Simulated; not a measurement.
# CaMg2Bi2, r2SCAN: a self-consistent calculation at fixed positions

Program: an electronic-structure code (development build), plane waves with its own PAW datasets. The cell matches entry 4326718 of the Crystallography Open Database, at 0.982 times its volume per atom.

## Input

Lengths are in Å, energies in eV and positions fractional. Keys for the starting density, mixing and convergence are left out.

```yaml
crystal:
  lattice:
    - [4.694426, 0.0, 0.0]
    - [-2.347213, 4.065494, 0.0]
    - [0.0, 0.0, 7.603944]
  atoms:
    - { symbol: Ca, position: [0.0, 0.0, 0.0] }
    - { symbol: Mg, position: [0.3333, 0.6667, 0.6301] }
    - { symbol: Mg, position: [0.6667, 0.3333, 0.3699] }
    - { symbol: Bi, position: [0.3333, 0.6667, 0.2413] }
    - { symbol: Bi, position: [0.6667, 0.3333, 0.7587] }
kpoints:
  mp_grid: { grid: [5, 5, 3], shift: [0.0, 0.0, 0.5] }
magnetization:
  spin_polarized: false
scf:
  occupations: { method: fermi_dirac, width: 0.1334 }
  lower_state_search: "off"
hamiltonian:
  pseudopotentials: { kind: paw }
  xc: r2scan
basis:
  ecutwfc: 500
```

## Result

- Free energy: -30500.0742 eV per cell, -6100.0148 eV per atom (its zero depends on the PAW datasets)
- Energy extrapolated to zero smearing: -30500.0732 eV per cell
- Valence electrons: 60
- k-points at the start of the run: 24
- Spin: not polarised

Electrons near each atom are the smooth valence density's integral over a sphere (radii in Å: Ca 1.40, Mg 1.40, Bi 1.40). The spheres may overlap, only waves up to 11 Å⁻¹ are summed, and the values aren't ionic charges.

| Atom | Electrons |
|---|---|
| Ca 1 | 8.36 |
| Mg 2 | 8.87 |
| Mg 3 | 8.87 |
| Bi 4 | 13.11 |
| Bi 5 | 13.11 |

Long-wave Fourier components of the smooth valence density, as its integral over the cell times exp(-iG·r), in electrons:

| h k l | d, Å | Re | Im |
|---|---|---|---|
| 0 0 1 | 7.604 | -2.36 | 0.00 |
| 0 1 0 | 4.066 | -11.5 | 0.00 |
| 1 0 0 | 4.066 | -11.5 | 0.00 |
| 1 -1 0 | 4.066 | -11.5 | 0.00 |
| 0 0 2 | 3.802 | -14.2 | 0.00 |
| 0 1 1 | 3.585 | 17.8 | 0.00 |
| 0 1 -1 | 3.585 | 4.19 | 0.00 |
| 1 0 1 | 3.585 | 4.19 | 0.00 |
| 1 0 -1 | 3.585 | 17.8 | 0.00 |
| 1 -1 1 | 3.585 | 17.8 | 0.00 |
| 1 -1 -1 | 3.585 | 4.20 | 0.00 |
| 0 1 2 | 2.777 | 25.9 | 0.00 |
| 0 1 -2 | 2.777 | -0.32 | 0.00 |
| 1 0 2 | 2.777 | -0.32 | 0.00 |

This state isn't known to be the ground state.
